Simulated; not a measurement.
# Ag2Se2K2, a composed functional: a self-consistent calculation at fixed positions

Program: an electronic-structure code (development build), plane waves with its own PAW datasets. The cell matches entry 1509424 of the Crystallography Open Database, at 1.025 times its volume per atom.

## Input

Lengths are in Å, energies in eV and positions fractional. Keys for the starting density, mixing and convergence are left out.

```yaml
crystal:
  lattice:
    - [4.55785377, 0.0, 0.0]
    - [0.0, 4.55785377, 0.0]
    - [0.0, 0.0, 7.65356418]
  atoms:
    - { symbol: Ag, position: [0.0, 0.0, 0.0] }
    - { symbol: Ag, position: [0.5, 0.5, 0.0] }
    - { symbol: Se, position: [0.0, 0.5, 0.2158] }
    - { symbol: Se, position: [0.5, 0.0, 0.7842] }
    - { symbol: K, position: [0.0, 0.5, 0.6579] }
    - { symbol: K, position: [0.5, 0.0, 0.3421] }
kpoints:
  mp_grid: { grid: [4, 4, 3], shift: [0.0, 0.0, 0.5] }
magnetization:
  spin_polarized: false
scf:
  occupations: { method: fermi_dirac }
  lower_state_search: "off"
hamiltonian:
  pseudopotentials: { kind: paw }
  xc: { exchange: rpbe, correlation: pbe }
basis:
  ecutwfc: 420
```

## Result

- Free energy: -29235.3690 eV per cell, -4872.5615 eV per atom (its zero depends on the PAW datasets)
- Energy extrapolated to zero smearing: -29235.3681 eV per cell
- Valence electrons: 88
- k-points at the start of the run: 12
- Spin: not polarised

Electrons near each atom are the smooth valence density's integral over a sphere (radii in Å: Ag 1.40, Se 1.40, K 1.40). The spheres may overlap, only waves up to 11 Å⁻¹ are summed, and the values aren't ionic charges.

| Atom | Electrons |
|---|---|
| Ag 1 | 17.96 |
| Ag 2 | 17.96 |
| Se 3 | 14.99 |
| Se 4 | 14.99 |
| K 5 | 7.85 |
| K 6 | 7.85 |

Long-wave Fourier components of the smooth valence density, as the integral over the cell of the density times exp(-iG·r), in electrons:

| h k l | d, Å | Re | Im |
|---|---|---|---|
| 0 0 1 | 7.654 | 33.2 | 0.00 |
| 0 1 1 | 3.916 | 0.00 | 14.5 |
| 0 1 -1 | 3.916 | 0.00 | -14.5 |
| 1 0 1 | 3.916 | 0.00 | -14.5 |
| 1 0 -1 | 3.916 | 0.00 | 14.5 |
| 0 0 2 | 3.827 | 1.38 | 0.00 |
| 1 1 0 | 3.223 | -7.02 | 0.00 |
| 1 -1 0 | 3.223 | -7.02 | 0.00 |
| 1 1 1 | 2.970 | 26.1 | 0.00 |
| 1 1 -1 | 2.970 | 26.1 | 0.00 |
| 1 -1 1 | 2.970 | 26.1 | 0.00 |
| 1 -1 -1 | 2.970 | 26.1 | 0.00 |
| 0 1 2 | 2.931 | 0.00 | 17.9 |
| 0 1 -2 | 2.931 | 0.00 | -17.9 |

This state isn't known to be the ground state.
